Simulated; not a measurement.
# ClLuO4W2, PBE: a self-consistent calculation at fixed positions

Program: an electronic-structure code (development build), plane waves with its own PAW datasets. The cell is a known structure type with other elements put in, at an estimated volume. It was generated, and needn't be a real material.

## Input

Lengths are in Å, energies in eV and positions fractional. Keys for the starting density, mixing and convergence are left out.

```yaml
crystal:
  lattice:
    - [3.518449, 0.0, 0.0]
    - [0.0, 3.518449, 0.0]
    - [0.0, 0.0, 8.150079]
  atoms:
    - { symbol: Cl, position: [0.0, 0.0, 0.5] }
    - { symbol: Lu, position: [0.0, 0.0, 0.0] }
    - { symbol: O, position: [0.5, 0.0, 0.848] }
    - { symbol: O, position: [0.0, 0.5, 0.848] }
    - { symbol: O, position: [0.5, 0.0, 0.152] }
    - { symbol: O, position: [0.0, 0.5, 0.152] }
    - { symbol: W, position: [0.5, 0.5, 0.7193] }
    - { symbol: W, position: [0.5, 0.5, 0.2807] }
kpoints:
  mp_grid: { grid: [5, 5, 3], shift: [0.5, 0.5, 0.0] }
magnetization:
  spin_polarized: false
scf:
  occupations: { method: fermi_dirac, width: 0.0149 }
  lower_state_search: "off"
hamiltonian:
  pseudopotentials: { kind: paw }
  xc: pbe
basis:
  ecutwfc: 420
```

## Result

- Free energy: -38851.2440 eV per cell, -4856.4055 eV per atom (its zero depends on the PAW datasets)
- Energy extrapolated to zero smearing: -38851.2403 eV per cell
- Valence electrons: 84
- k-points at the start of the run: 12
- Spin: not polarised

Electrons near each atom are the smooth valence density's integral over a sphere (radii in Å: Cl 1.28, Lu 1.40, O 0.95, W 1.40). The spheres may overlap, only waves up to 11 Å⁻¹ are summed, and the values aren't ionic charges.

| Atom | Electrons |
|---|---|
| Cl 1 | 6.15 |
| Lu 2 | 23.66 |
| O 3 | 5.86 |
| O 4 | 5.86 |
| O 5 | 5.86 |
| O 6 | 5.86 |
| W 7 | 12.52 |
| W 8 | 12.52 |

Long-wave Fourier components of the smooth valence density, as its integral over the cell times exp(-iG·r), in electrons:

| h k l | d, Å | Re | Im |
|---|---|---|---|
| 0 0 1 | 8.150 | 25.6 | 0.00 |
| 0 0 2 | 4.075 | 0.35 | 0.00 |
| 0 1 0 | 3.518 | 5.94 | 0.00 |
| 1 0 0 | 3.518 | 5.94 | 0.00 |
| 0 1 1 | 3.230 | 17.3 | 0.00 |
| 0 1 -1 | 3.230 | 17.3 | 0.00 |
| 1 0 1 | 3.230 | 17.3 | 0.00 |
| 1 0 -1 | 3.230 | 17.3 | 0.00 |
| 0 0 3 | 2.717 | 3.89 | 0.00 |
| 0 1 2 | 2.663 | 30.5 | 0.00 |
| 0 1 -2 | 2.663 | 30.5 | 0.00 |
| 1 0 2 | 2.663 | 30.5 | 0.00 |
| 1 0 -2 | 2.663 | 30.5 | 0.00 |
| 1 1 0 | 2.488 | 13.9 | 0.00 |

This state isn't known to be the ground state.
